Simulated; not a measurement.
# Sb3InTi2, r2SCAN with spin-orbit coupling: a self-consistent calculation at fixed positions

Program: an electronic-structure code (development build), plane waves with its own PAW datasets. The cell is a crystal's, with a point defect. It was generated, and needn't be a real material.

## Input

Lengths are in Å, energies in eV and positions fractional. Keys for the starting density, mixing and convergence are left out.

```yaml
crystal:
  lattice:
    - [-3.408034, 3.180398, 2.955638]
    - [3.286717, -3.194179, 2.832441]
    - [3.390544, 3.176689, -2.971425]
  atoms:
    - { symbol: Sb, position: [0.586432, 0.111702, 0.783507] }
    - { symbol: Sb, position: [0.16257, 0.429949, 0.537961] }
    - { symbol: In, position: [0.370365, 0.837831, 0.187617] }
    - { symbol: Sb, position: [0.864926, 0.682718, 0.543294] }
    - { symbol: Ti, position: [0.244904, 0.229138, 0.996742] }
    - { symbol: Ti, position: [0.771077, 0.764413, 0.003019] }
kpoints:
  mp_grid: { grid: [4, 4, 4], shift: [0.5, 0.5, 0.5] }
magnetization:
  noncollinear: true
  spin_orbit: true
scf:
  occupations: { method: fermi_dirac, width: 0.0512 }
hamiltonian:
  pseudopotentials: { kind: paw_fr }
  xc: r2scan
basis:
  ecutwfc: 500
```

## Result

- Free energy: -30074.3966 eV per cell, -5012.3994 eV per atom (its zero depends on the PAW datasets)
- Energy extrapolated to zero smearing: -30074.3777 eV per cell
- Valence electrons: 82
- k-points at the start of the run: 32
- Spin: spinor wavefunctions, with every site's spin moment under 0.01 μB

Electrons near each atom are the smooth valence density's integral over a sphere (radii in Å: Sb 1.40, In 1.40, Ti 1.40). The spheres may overlap, only waves up to 11 Å⁻¹ are summed, and the values aren't ionic charges.

| Atom | Electrons |
|---|---|
| Sb 1 | 13.28 |
| Sb 2 | 13.32 |
| In 3 | 11.66 |
| Sb 4 | 13.42 |
| Ti 5 | 10.99 |
| Ti 6 | 10.94 |

Long-wave Fourier components of the smooth valence density, as its integral over the cell times exp(-iG·r), in electrons:

| h k l | d, Å | Re | Im |
|---|---|---|---|
| 1 -1 0 | 4.615 | 1.13 | -0.19 |
| 0 0 1 | 4.590 | 2.70 | 8.01 |
| 1 0 -1 | 4.464 | -4.13 | -0.50 |
| 0 1 -1 | 4.289 | 6.68 | -3.61 |
| 0 1 0 | 4.283 | 0.94 | 6.49 |
| 1 0 0 | 4.268 | -1.47 | -2.48 |
| 1 -1 -1 | 3.336 | 4.69 | -0.67 |
| 1 -1 1 | 3.179 | 10.6 | -2.51 |
| 1 1 -1 | 2.892 | 17.7 | 0.76 |
| 2 -1 -1 | 2.674 | -15.5 | -7.50 |
| 1 0 -2 | 2.669 | 23.5 | 2.92 |
| 1 -2 0 | 2.599 | -15.8 | -7.44 |
| 0 1 -2 | 2.589 | -24.0 | -1.14 |
| 2 -1 0 | 2.589 | 26.8 | 3.16 |

This state isn't known to be the ground state.
